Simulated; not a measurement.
# Ge2Al2Ca, PBEsol: a self-consistent calculation at fixed positions

Program: an electronic-structure code (development build), plane waves with its own PAW datasets. The cell is a crystal's, with a point defect. It was generated, and needn't be a real material.

## Input

Lengths are in Å, energies in eV and positions fractional. Keys for the starting density, mixing and convergence are left out.

```yaml
crystal:
  lattice:
    - [4.180782, -0.049433, -0.041129]
    - [-2.133201, 3.667894, 0.010243]
    - [-0.070684, -0.020482, 7.088917]
  atoms:
    - { symbol: Ge, position: [0.003531, 0.978235, 0.978085] }
    - { symbol: Al, position: [0.395797, 0.702385, 0.642084] }
    - { symbol: Al, position: [0.703311, 0.364699, 0.382387] }
    - { symbol: Ca, position: [0.3085, 0.588132, 0.25443] }
    - { symbol: Ge, position: [0.673894, 0.371087, 0.761439] }
kpoints:
  mp_grid: { grid: [5, 5, 3], shift: [0.0, 0.0, 0.0] }
magnetization:
  spin_polarized: false
scf:
  occupations: { method: fermi_dirac }
  lower_state_search: "off"
hamiltonian:
  pseudopotentials: { kind: paw }
  xc: pbesol
basis:
  ecutwfc: 420
```

## Result

- Free energy: -11346.8625 eV per cell, -2269.3725 eV per atom (its zero depends on the PAW datasets)
- Energy extrapolated to zero smearing: -11346.8075 eV per cell
- Valence electrons: 44
- k-points at the start of the run: 38
- Spin: not polarised

Electrons near each atom are the smooth valence density's integral over a sphere (radii in Å: Ge 1.40, Al 1.40, Ca 1.40). The spheres may overlap, only waves up to 11 Å⁻¹ are summed, and the values aren't ionic charges.

| Atom | Electrons |
|---|---|
| Ge 1 | 12.70 |
| Al 2 | 2.08 |
| Al 3 | 2.18 |
| Ca 4 | 8.83 |
| Ge 5 | 13.03 |

Long-wave Fourier components of the smooth valence density, as its integral over the cell times exp(-iG·r), in electrons:

| h k l | d, Å | Re | Im |
|---|---|---|---|
| 0 0 1 | 7.088 | 10.3 | 6.10 |
| 1 -1 0 | 3.663 | 5.05 | -5.36 |
| 0 1 0 | 3.642 | -3.24 | -2.68 |
| 1 0 0 | 3.589 | 2.44 | 3.54 |
| 0 0 2 | 3.544 | -6.77 | 4.79 |
| 1 -1 -1 | 3.273 | -4.72 | -1.70 |
| 0 1 -1 | 3.248 | 0.51 | 1.00 |
| 1 -1 1 | 3.235 | 24.7 | -3.13 |
| 0 1 1 | 3.232 | 19.4 | 0.32 |
| 1 0 -1 | 3.228 | 23.8 | 1.78 |
| 1 0 1 | 3.176 | -3.57 | -0.97 |
| 1 -1 -2 | 2.565 | 10.4 | 0.29 |
| 0 1 -2 | 2.548 | 17.7 | 3.62 |
| 1 0 -2 | 2.547 | 15.1 | -5.15 |

This state isn't known to be the ground state.
